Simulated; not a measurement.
# Cd2Se8In4, r2SCAN: a self-consistent calculation at fixed positions

Program: an electronic-structure code (development build), plane waves with its own PAW datasets. The cell is a crystal's, with a point defect. It was generated, and needn't be a real material.

## Input

Lengths are in Å, energies in eV and positions fractional. Keys for the starting density, mixing and convergence are left out.

```yaml
crystal:
  lattice:
    - [-0.015563, 5.701768, 5.575058]
    - [5.608029, -0.022265, 5.58176]
    - [5.584098, 5.684538, 0.001666]
  atoms:
    - { symbol: Cd, position: [0.992968, 0.018377, 0.952589] }
    - { symbol: Se, position: [0.23817, 0.280119, 0.237875] }
    - { symbol: In, position: [0.599171, 0.613946, 0.641299] }
    - { symbol: In, position: [0.110537, 0.64418, 0.621079] }
    - { symbol: In, position: [0.619431, 0.634886, 0.137272] }
    - { symbol: In, position: [0.665783, 0.11715, 0.588495] }
    - { symbol: Se, position: [0.360693, 0.383183, 0.391811] }
    - { symbol: Se, position: [0.397096, 0.876722, 0.872458] }
    - { symbol: Se, position: [0.376761, 0.387431, 0.827033] }
    - { symbol: Se, position: [0.904803, 0.394114, 0.871647] }
    - { symbol: Se, position: [0.853739, 0.335593, 0.412643] }
    - { symbol: Cd, position: [0.832657, 0.85869, 0.877826] }
    - { symbol: Se, position: [0.385959, 0.835932, 0.378815] }
    - { symbol: Se, position: [0.840254, 0.909795, 0.400513] }
kpoints:
  mp_grid: { grid: [3, 3, 3], shift: [0.0, 0.5, 0.0] }
magnetization:
  spin_polarized: false
scf:
  occupations: { method: fermi_dirac }
  lower_state_search: "off"
hamiltonian:
  pseudopotentials: { kind: paw }
  xc: r2scan
basis:
  ecutwfc: 500
```

## Result

- Free energy: -82808.8907 eV per cell, -5914.9208 eV per atom (its zero depends on the PAW datasets)
- Energy extrapolated to zero smearing: -82808.8232 eV per cell
- Valence electrons: 220
- k-points at the start of the run: 14
- Spin: not polarised

Electrons near each atom are the smooth valence density's integral over a sphere (radii in Å: Cd 1.40, Se 1.40, In 1.40). The spheres may overlap, only waves up to 11 Å⁻¹ are summed, and the values aren't ionic charges.

| Atom | Electrons |
|---|---|
| Cd 1 | 18.79 |
| Se 2 | 14.84 |
| In 3 | 11.33 |
| In 4 | 11.54 |
| In 5 | 11.56 |
| In 6 | 11.90 |
| Se 7 | 15.00 |
| Se 8 | 15.03 |
| Se 9 | 15.06 |
| Se 10 | 15.10 |
| Se 11 | 15.20 |
| Cd 12 | 19.03 |
| Se 13 | 15.10 |
| Se 14 | 15.24 |

Long-wave Fourier components of the smooth valence density, as the integral over the cell of the density times exp(-iG·r), in electrons:

| h k l | d, Å | Re | Im |
|---|---|---|---|
| 0 1 0 | 6.519 | 1.59 | 4.71 |
| 1 0 0 | 6.508 | 0.11 | 11.2 |
| 1 1 1 | 6.485 | -17.6 | -10.0 |
| 0 0 1 | 6.482 | -5.09 | 15.9 |
| 1 0 1 | 5.704 | 3.46 | 7.16 |
| 0 1 1 | 5.604 | 0.53 | 9.23 |
| 1 1 0 | 5.578 | 3.97 | 4.60 |
| 1 -1 0 | 4.011 | 30.3 | 26.8 |
| 0 1 -1 | 3.990 | 29.1 | 4.14 |
| 2 1 1 | 3.986 | 26.9 | -12.5 |
| 1 1 2 | 3.984 | 25.6 | 2.69 |
| 1 2 1 | 3.956 | 26.3 | -11.5 |
| 1 0 -1 | 3.950 | 30.6 | -7.24 |
| 1 -1 1 | 3.435 | 32.8 | -16.8 |

This state isn't known to be the ground state.
